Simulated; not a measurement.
# SeCs2Cl6, a composed functional: a self-consistent calculation at fixed positions

Program: an electronic-structure code (development build), plane waves with its own PAW datasets. The cell is a known structure type with other elements put in, at an estimated volume. It was generated, and needn't be a real material.

## Input

Lengths are in Å, energies in eV and positions fractional. Keys for the starting density, mixing and convergence are left out.

```yaml
crystal:
  lattice:
    - [0.0, 5.029331, 5.029331]
    - [5.029331, 0.0, 5.029331]
    - [5.029331, 5.029331, 0.0]
  atoms:
    - { symbol: Se, position: [0.0, 0.0, 0.0] }
    - { symbol: Cs, position: [0.25, 0.25, 0.25] }
    - { symbol: Cs, position: [0.75, 0.75, 0.75] }
    - { symbol: Cl, position: [0.76, 0.24, 0.24] }
    - { symbol: Cl, position: [0.24, 0.76, 0.24] }
    - { symbol: Cl, position: [0.24, 0.76, 0.76] }
    - { symbol: Cl, position: [0.76, 0.24, 0.76] }
    - { symbol: Cl, position: [0.24, 0.24, 0.76] }
    - { symbol: Cl, position: [0.76, 0.76, 0.24] }
kpoints:
  mp_grid: { grid: [3, 3, 3], shift: [0.0, 0.0, 0.0] }
magnetization:
  spin_polarized: false
scf:
  occupations: { method: fermi_dirac }
  lower_state_search: "off"
hamiltonian:
  pseudopotentials: { kind: paw }
  xc: { exchange: r2scan, correlation: pbe }
basis:
  ecutwfc: 500
```

## Result

- Free energy: -23362.2105 eV per cell, -2595.8012 eV per atom (its zero depends on the PAW datasets)
- Energy extrapolated to zero smearing: -23362.2105 eV per cell
- Valence electrons: 76
- k-points at the start of the run: 4
- Spin: not polarised

Electrons near each atom are the smooth valence density's integral over a sphere (radii in Å: Se 1.40, Cs 1.40, Cl 1.28). The spheres may overlap, only waves up to 11 Å⁻¹ are summed, and the values aren't ionic charges.

| Atom | Electrons |
|---|---|
| Se 1 | 14.80 |
| Cs 2 | 6.70 |
| Cs 3 | 6.70 |
| Cl 4 | 6.22 |
| Cl 5 | 6.22 |
| Cl 6 | 6.22 |
| Cl 7 | 6.22 |
| Cl 8 | 6.22 |
| Cl 9 | 6.22 |

Long-wave Fourier components of the smooth valence density, as its integral over the cell times exp(-iG·r), in electrons:

| h k l | d, Å | Re | Im |
|---|---|---|---|
| 0 0 1 | 5.807 | 16.1 | 0.00 |
| 0 1 0 | 5.807 | 16.1 | 0.00 |
| 1 0 0 | 5.807 | 16.1 | 0.00 |
| 1 1 1 | 5.807 | 16.1 | 0.00 |
| 0 1 1 | 5.029 | 12.8 | 0.00 |
| 1 0 1 | 5.029 | 12.8 | 0.00 |
| 1 1 0 | 5.029 | 12.8 | 0.00 |
| 1 2 1 | 3.556 | 11.1 | 0.00 |
| 2 1 1 | 3.556 | 11.1 | 0.00 |
| 0 1 -1 | 3.556 | 11.1 | 0.00 |
| 1 0 -1 | 3.556 | 11.1 | 0.00 |
| 1 1 2 | 3.556 | 11.1 | 0.00 |
| 1 -1 0 | 3.556 | 11.1 | 0.00 |
| 0 1 2 | 3.033 | 10.2 | 0.00 |

This state isn't known to be the ground state.
